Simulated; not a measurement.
# Ga4S8H4, PBE: a self-consistent calculation at fixed positions

Program: an electronic-structure code (development build), plane waves with its own PAW datasets. The cell is a known structure type with other elements put in, then strained and with its atoms displaced. It was generated, and needn't be a real material.

## Input

Lengths are in Å, energies in eV and positions fractional. Keys for the starting density, mixing and convergence are left out.

```yaml
crystal:
  lattice:
    - [12.000248, 0.261148, 0.060526]
    - [0.079322, 3.620064, -0.003133]
    - [0.027963, -0.004766, 5.358587]
  atoms:
    - { symbol: Ga, position: [0.348923, 0.238233, 0.561204] }
    - { symbol: Ga, position: [0.147722, 0.791786, 0.052781] }
    - { symbol: Ga, position: [0.863962, 0.263139, 0.929058] }
    - { symbol: Ga, position: [0.652265, 0.726735, 0.447016] }
    - { symbol: S, position: [0.19678, 0.241425, 0.308854] }
    - { symbol: S, position: [0.305456, 0.732767, 0.794726] }
    - { symbol: S, position: [0.693658, 0.241043, 0.161741] }
    - { symbol: S, position: [0.810005, 0.764897, 0.699054] }
    - { symbol: S, position: [0.441117, 0.741283, 0.311946] }
    - { symbol: S, position: [0.050062, 0.25234, 0.807431] }
    - { symbol: S, position: [0.94621, 0.759718, 0.210547] }
    - { symbol: S, position: [0.555848, 0.255931, 0.708801] }
    - { symbol: H, position: [0.423714, 0.782866, 0.108204] }
    - { symbol: H, position: [0.070896, 0.230873, 0.597022] }
    - { symbol: H, position: [0.911446, 0.762293, 0.393195] }
    - { symbol: H, position: [0.584102, 0.250909, 0.873178] }
kpoints:
  mp_grid: { grid: [2, 5, 4], shift: [0.0, 0.5, 0.0] }
magnetization:
  spin_polarized: false
scf:
  occupations: { method: fermi_dirac }
  lower_state_search: "off"
hamiltonian:
  pseudopotentials: { kind: paw }
  xc: pbe
basis:
  ecutwfc: 420
```

## Result

- Free energy: -22406.8596 eV per cell, -1400.4287 eV per atom (its zero depends on the PAW datasets)
- Energy extrapolated to zero smearing: -22406.8593 eV per cell
- Valence electrons: 104
- k-points at the start of the run: 22
- Spin: not polarised

Electrons near each atom are the smooth valence density's integral over a sphere (radii in Å: Ga 1.40, S 1.32, H 0.66). The spheres may overlap, only waves up to 11 Å⁻¹ are summed, and the values aren't ionic charges.

| Atom | Electrons |
|---|---|
| Ga 1 | 12.36 |
| Ga 2 | 12.23 |
| Ga 3 | 12.36 |
| Ga 4 | 12.05 |
| S 5 | 5.50 |
| S 6 | 5.52 |
| S 7 | 5.41 |
| S 8 | 5.51 |
| S 9 | 5.82 |
| S 10 | 5.84 |
| S 11 | 5.89 |
| S 12 | 5.95 |
| H 13 | 1.02 |
| H 14 | 0.98 |
| H 15 | 1.12 |
| H 16 | 1.30 |

Long-wave Fourier components of the smooth valence density, as its integral over the cell times exp(-iG·r), in electrons:

| h k l | d, Å | Re | Im |
|---|---|---|---|
| 1 0 0 | 11.991 | 1.38 | -0.43 |
| 2 0 0 | 5.996 | -10.5 | 1.07 |
| 0 0 1 | 5.358 | 0.05 | 2.29 |
| 1 0 1 | 4.911 | 24.5 | 0.54 |
| 1 0 -1 | 4.873 | 26.0 | 0.03 |
| 2 0 1 | 4.016 | -10.9 | -0.87 |
| 3 0 0 | 3.997 | 2.12 | 2.44 |
| 2 0 -1 | 3.975 | 14.6 | -1.46 |
| 0 1 0 | 3.618 | 1.49 | -0.41 |
| 1 1 0 | 3.506 | 1.38 | -4.17 |
| 1 -1 0 | 3.422 | 2.68 | -3.24 |
| 3 0 1 | 3.220 | -28.4 | 1.22 |
| 3 0 -1 | 3.188 | -24.7 | 1.24 |
| 2 1 0 | 3.159 | 17.6 | -2.60 |

This state isn't known to be the ground state.
